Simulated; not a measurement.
# Au2SrSi2, PBE: a self-consistent calculation at fixed positions

Program: an electronic-structure code (development build), plane waves with its own PAW datasets. The cell is strained, with displaced atoms. It was generated, and needn't be a real material.

## Input

Lengths are in Å, energies in eV and positions fractional. Keys for the starting density, mixing and convergence are left out.

```yaml
crystal:
  lattice:
    - [-0.065055, 4.341147, -0.184537]
    - [4.372239, -0.065055, 0.053419]
    - [2.091617, 2.352142, -5.160594]
  atoms:
    - { symbol: Au, position: [0.768886, 0.208347, 0.488242] }
    - { symbol: Au, position: [0.337335, 0.642382, 0.535848] }
    - { symbol: Sr, position: [0.005798, 0.994175, 0.983927] }
    - { symbol: Si, position: [0.348353, 0.299247, 0.325334] }
    - { symbol: Si, position: [0.621159, 0.596249, 0.74398] }
kpoints:
  mp_grid: { grid: [5, 5, 4], shift: [0.0, 0.5, 0.5] }
magnetization:
  spin_polarized: false
scf:
  occupations: { method: fermi_dirac }
  lower_state_search: "off"
hamiltonian:
  pseudopotentials: { kind: paw }
  xc: pbe
basis:
  ecutwfc: 420
```

## Result

- Free energy: -31114.3001 eV per cell, -6222.8600 eV per atom (its zero depends on the PAW datasets)
- Energy extrapolated to zero smearing: -31114.2707 eV per cell
- Valence electrons: 56
- k-points at the start of the run: 50
- Spin: not polarised

Electrons near each atom are the smooth valence density's integral over a sphere (radii in Å: Au 1.40, Sr 1.40, Si 1.40). The spheres may overlap, only waves up to 11 Å⁻¹ are summed, and the values aren't ionic charges.

| Atom | Electrons |
|---|---|
| Au 1 | 18.28 |
| Au 2 | 18.42 |
| Sr 3 | 8.12 |
| Si 4 | 3.92 |
| Si 5 | 3.97 |

Long-wave Fourier components of the smooth valence density, as its integral over the cell times exp(-iG·r), in electrons:

| h k l | d, Å | Re | Im |
|---|---|---|---|
| 0 0 1 | 5.080 | -25.2 | 3.39 |
| 1 0 1 | 4.108 | 13.5 | -3.42 |
| 0 1 0 | 4.048 | -1.33 | -3.26 |
| 0 1 1 | 3.982 | 5.12 | 1.20 |
| 1 0 0 | 3.867 | -2.06 | 1.53 |
| 1 -1 0 | 3.120 | -8.14 | 15.0 |
| 1 1 1 | 3.033 | -16.5 | -0.44 |
| 1 0 2 | 2.783 | -3.85 | 5.22 |
| 1 -1 1 | 2.754 | 15.2 | -13.7 |
| 0 1 -1 | 2.707 | 11.5 | 4.31 |
| 1 1 2 | 2.655 | 23.2 | 0.44 |
| 0 1 2 | 2.648 | 6.82 | 1.37 |
| 1 -1 -1 | 2.572 | 17.8 | -13.5 |
| 1 0 -1 | 2.565 | 5.90 | -0.47 |

This state isn't known to be the ground state.
